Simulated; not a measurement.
# P2Rb2H4O8, r2SCAN: a self-consistent calculation at fixed positions

Program: an electronic-structure code (development build), plane waves with its own PAW datasets. The cell matches entry 1531814 of the Crystallography Open Database, at 1.026 times its volume per atom.

## Input

Lengths are in Å, energies in eV and positions fractional. Keys for the starting density, mixing and convergence are left out.

```yaml
crystal:
  lattice:
    - [7.79570274, 0.0, 0.0]
    - [0.0, 6.24120249, 0.0]
    - [-1.59170334, 0.0, 4.58363716]
  atoms:
    - { symbol: P, position: [0.2458, 0.75, 0.5341] }
    - { symbol: P, position: [0.7542, 0.25, 0.4659] }
    - { symbol: Rb, position: [0.2619, 0.25, 0.0523] }
    - { symbol: Rb, position: [0.7381, 0.75, 0.9477] }
    - { symbol: H, position: [0.41, 0.75, 0.25] }
    - { symbol: H, position: [0.59, 0.25, 0.75] }
    - { symbol: O, position: [0.3998, 0.75, 0.3985] }
    - { symbol: O, position: [0.6002, 0.25, 0.6015] }
    - { symbol: O, position: [0.3355, 0.75, 0.8559] }
    - { symbol: O, position: [0.6645, 0.25, 0.1441] }
    - { symbol: H, position: [0.0, 0.5, 0.5] }
    - { symbol: H, position: [0.0, 0.0, 0.5] }
    - { symbol: O, position: [0.1303, 0.55, 0.4181] }
    - { symbol: O, position: [0.8697, 0.05, 0.5819] }
    - { symbol: O, position: [0.8697, 0.45, 0.5819] }
    - { symbol: O, position: [0.1303, 0.95, 0.4181] }
kpoints:
  mp_grid: { grid: [3, 3, 4], shift: [0.5, 0.5, 0.5] }
magnetization:
  spin_polarized: false
scf:
  occupations: { method: fermi_dirac }
  lower_state_search: "off"
hamiltonian:
  pseudopotentials: { kind: paw }
  xc: r2scan
basis:
  ecutwfc: 500
```

## Result

- Free energy: -12692.2246 eV per cell, -793.2640 eV per atom (its zero depends on the PAW datasets)
- Energy extrapolated to zero smearing: -12692.2246 eV per cell
- Valence electrons: 80
- k-points at the start of the run: 12
- Spin: not polarised

Electrons near each atom are the smooth valence density's integral over a sphere (radii in Å: P 1.39, Rb 1.40, H 0.66, O 0.95). The spheres may overlap, only waves up to 11 Å⁻¹ are summed, and the values aren't ionic charges.

| Atom | Electrons |
|---|---|
| P 1 | 10.04 |
| P 2 | 10.04 |
| Rb 3 | 7.45 |
| Rb 4 | 7.45 |
| H 5 | 1.81 |
| H 6 | 1.81 |
| O 7 | 6.30 |
| O 8 | 6.30 |
| O 9 | 5.95 |
| O 10 | 5.95 |
| H 11 | 0.73 |
| H 12 | 0.73 |
| O 13 | 5.97 |
| O 14 | 5.97 |
| O 15 | 5.97 |
| O 16 | 5.97 |

Long-wave Fourier components of the smooth valence density, as the integral over the cell of the density times exp(-iG·r), in electrons:

| h k l | d, Å | Re | Im |
|---|---|---|---|
| 1 0 0 | 7.364 | -0.12 | 0.00 |
| 1 1 0 | 4.761 | 14.9 | 0.00 |
| 1 -1 0 | 4.761 | -14.9 | 0.00 |
| 1 0 -1 | 4.632 | -3.99 | 0.00 |
| 0 0 1 | 4.584 | -16.0 | 0.00 |
| 1 1 -1 | 3.720 | -18.2 | 0.00 |
| 1 -1 -1 | 3.720 | 18.2 | 0.00 |
| 0 1 1 | 3.694 | -2.13 | 0.00 |
| 0 1 -1 | 3.694 | 2.13 | 0.00 |
| 2 0 0 | 3.682 | -16.1 | 0.00 |
| 2 0 -1 | 3.482 | -1.25 | 0.00 |
| 1 0 1 | 3.421 | -16.9 | 0.00 |
| 2 1 0 | 3.171 | -11.0 | 0.00 |
| 2 -1 0 | 3.171 | 11.0 | 0.00 |

This state isn't known to be the ground state.
